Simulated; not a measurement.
# VZn3, a composed functional: a self-consistent calculation at fixed positions

Program: an electronic-structure code (development build), plane waves with its own PAW datasets. The cell is strained, with displaced atoms. It was generated, and needn't be a real material.

## Input

Lengths are in Å, energies in eV and positions fractional. Keys for the starting density, mixing and convergence are left out.

```yaml
crystal:
  lattice:
    - [3.705412, 0.039286, 0.005129]
    - [0.039286, 3.73198, -0.013293]
    - [0.005129, -0.013293, 4.095501]
  atoms:
    - { symbol: V, position: [0.991886, 0.992621, 0.98011] }
    - { symbol: Zn, position: [0.031702, 0.491391, 0.505458] }
    - { symbol: Zn, position: [0.519086, 0.003138, 0.462425] }
    - { symbol: Zn, position: [0.506867, 0.519525, 0.018308] }
kpoints:
  mp_grid: { grid: [3, 3, 3], shift: [0, 0, 0] }
magnetization:
  spin_polarized: false
scf:
  occupations: { method: cold, width: 0.0289 }
hamiltonian:
  pseudopotentials: { kind: paw }
  xc:
    exchange: pbe
    correlation: pbe
    exx: { coeff: 0.207, omega: 0.202 }
basis:
  ecutwfc: 420
```

## Result

The hybrid ran on the mesh above. Its free energy and density were then corrected to a 5×5×5 mesh, by adding the change that a PBE run showed between the two meshes.

- Free energy: -12867.8183 eV per cell, -3216.9546 eV per atom (its zero depends on the PAW datasets)
- Valence electrons: 49
- k-points at the start of the run: 14
- Spin: not polarised

Electrons near each atom are the smooth valence density's integral over a sphere (radii in Å: V 1.40, Zn 1.40). The spheres may overlap, only waves up to 11 Å⁻¹ are summed, and the values aren't ionic charges.

| Atom | Electrons |
|---|---|
| V 1 | 12.07 |
| Zn 2 | 11.50 |
| Zn 3 | 11.55 |
| Zn 4 | 11.57 |

Long-wave Fourier components of the smooth valence density, as the integral over the cell of the density times exp(-iG·r), in electrons:

| h k l | d, Å | Re | Im |
|---|---|---|---|
| 0 0 1 | 4.095 | 0.48 | -1.81 |
| 0 1 0 | 3.731 | 0.25 | 0.91 |
| 1 0 0 | 3.705 | 0.02 | 0.17 |
| 0 1 -1 | 2.768 | -0.14 | 2.23 |
| 1 0 1 | 2.751 | -0.22 | 5.43 |
| 0 1 1 | 2.749 | -0.05 | 1.65 |
| 1 0 -1 | 2.744 | -0.77 | -2.63 |
| 1 1 0 | 2.657 | -0.43 | 1.67 |
| 1 -1 0 | 2.602 | -0.23 | 3.38 |
| 1 1 -1 | 2.232 | 26.7 | -3.85 |
| 1 1 1 | 2.226 | 26.6 | -1.10 |
| 1 -1 1 | 2.203 | 26.5 | -0.46 |
| 1 -1 -1 | 2.189 | 26.0 | -3.17 |
| 0 0 2 | 2.048 | 24.2 | 2.45 |

This state isn't known to be the ground state.
